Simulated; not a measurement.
# Fe2O4H4, RPBE +U: a self-consistent calculation at fixed positions

Program: an electronic-structure code (development build), plane waves with its own PAW datasets. The cell is a known structure type with other elements put in, at an estimated volume. It was generated, and needn't be a real material.

## Input

Lengths are in Å, energies in eV and positions fractional. Keys for the starting density, mixing and convergence are left out.

```yaml
crystal:
  lattice:
    - [2.896999, 0.0, 0.0]
    - [1.4485, -5.20646, 0.0]
    - [0.0, 0.0, -5.167041]
  atoms:
    - { symbol: Fe, position: [0.182, 0.636, 0.75], spin: 4.0 }
    - { symbol: Fe, position: [0.818, 0.364, 0.25], spin: -4.0 }
    - { symbol: O, position: [0.5583, 0.8834, 0.7466], spin: 0.0 }
    - { symbol: O, position: [0.4417, 0.1166, 0.2466], spin: 0.0 }
    - { symbol: O, position: [0.7994, 0.4012, 0.8033], spin: 0.0 }
    - { symbol: O, position: [0.2006, 0.5988, 0.3033], spin: 0.0 }
    - { symbol: H, position: [0.5058, 0.9884, 0.5882], spin: 0.0 }
    - { symbol: H, position: [0.4942, 0.0116, 0.0882], spin: 0.0 }
    - { symbol: H, position: [0.9001, 0.1998, 0.8086], spin: 0.0 }
    - { symbol: H, position: [0.0999, 0.8002, 0.3086], spin: 0.0 }
kpoints:
  mp_grid: { grid: [6, 4, 4], shift: [0.5, 0.0, 0.5] }
magnetization:
  spin_polarized: true
scf:
  occupations: { method: gaussian, width: 0.0299 }
hamiltonian:
  pseudopotentials: { kind: paw }
  xc: rpbe
  hubbard:
    projectors: all-electron-ortho-atomic
    sites: [{ species: Fe, l: d, u: 7.18, j: 0.63 }]
    double_counting: amf
basis:
  ecutwfc: 420
```

## Result

- Free energy: -11320.6118 eV per cell, -1132.0612 eV per atom (its zero depends on the PAW datasets)
- Energy extrapolated to zero smearing: -11320.6118 eV per cell
- Valence electrons: 60
- k-points at the start of the run: 48
- Spin: collinear, with every site's spin moment under 0.01 μB

Electrons near each atom are the smooth valence density's integral over a sphere (radii in Å: Fe 1.40, O 0.95, H 0.66). The spheres may overlap, only waves up to 11 Å⁻¹ are summed, and the values aren't ionic charges.

| Atom | Electrons |
|---|---|
| Fe 1 | 16.13 |
| Fe 2 | 16.13 |
| O 3 | 5.94 |
| O 4 | 5.94 |
| O 5 | 5.90 |
| O 6 | 5.90 |
| H 7 | 1.03 |
| H 8 | 1.03 |
| H 9 | 0.87 |
| H 10 | 0.87 |

Long-wave Fourier components of the smooth valence density, as its integral over the cell times exp(-iG·r), in electrons:

| h k l | d, Å | Re | Im |
|---|---|---|---|
| 0 1 0 | 5.207 | -17.1 | 0.00 |
| 0 1 1 | 3.667 | -19.0 | -2.65 |
| 0 1 -1 | 3.667 | 19.0 | -2.65 |
| 1 0 0 | 2.791 | 3.36 | 0.00 |
| 1 1 0 | 2.791 | 3.36 | 0.00 |
| 0 2 0 | 2.603 | 0.86 | 0.00 |
| 0 0 2 | 2.583 | -35.6 | 4.43 |
| 1 0 1 | 2.456 | 8.09 | 2.48 |
| 1 0 -1 | 2.456 | -8.09 | 2.48 |
| 1 1 1 | 2.456 | -8.09 | -2.48 |
| 1 1 -1 | 2.456 | 8.09 | -2.48 |
| 0 2 1 | 2.325 | 5.39 | 1.88 |
| 0 2 -1 | 2.325 | -5.39 | 1.88 |
| 0 1 2 | 2.314 | 12.0 | -4.44 |

This state isn't known to be the ground state.
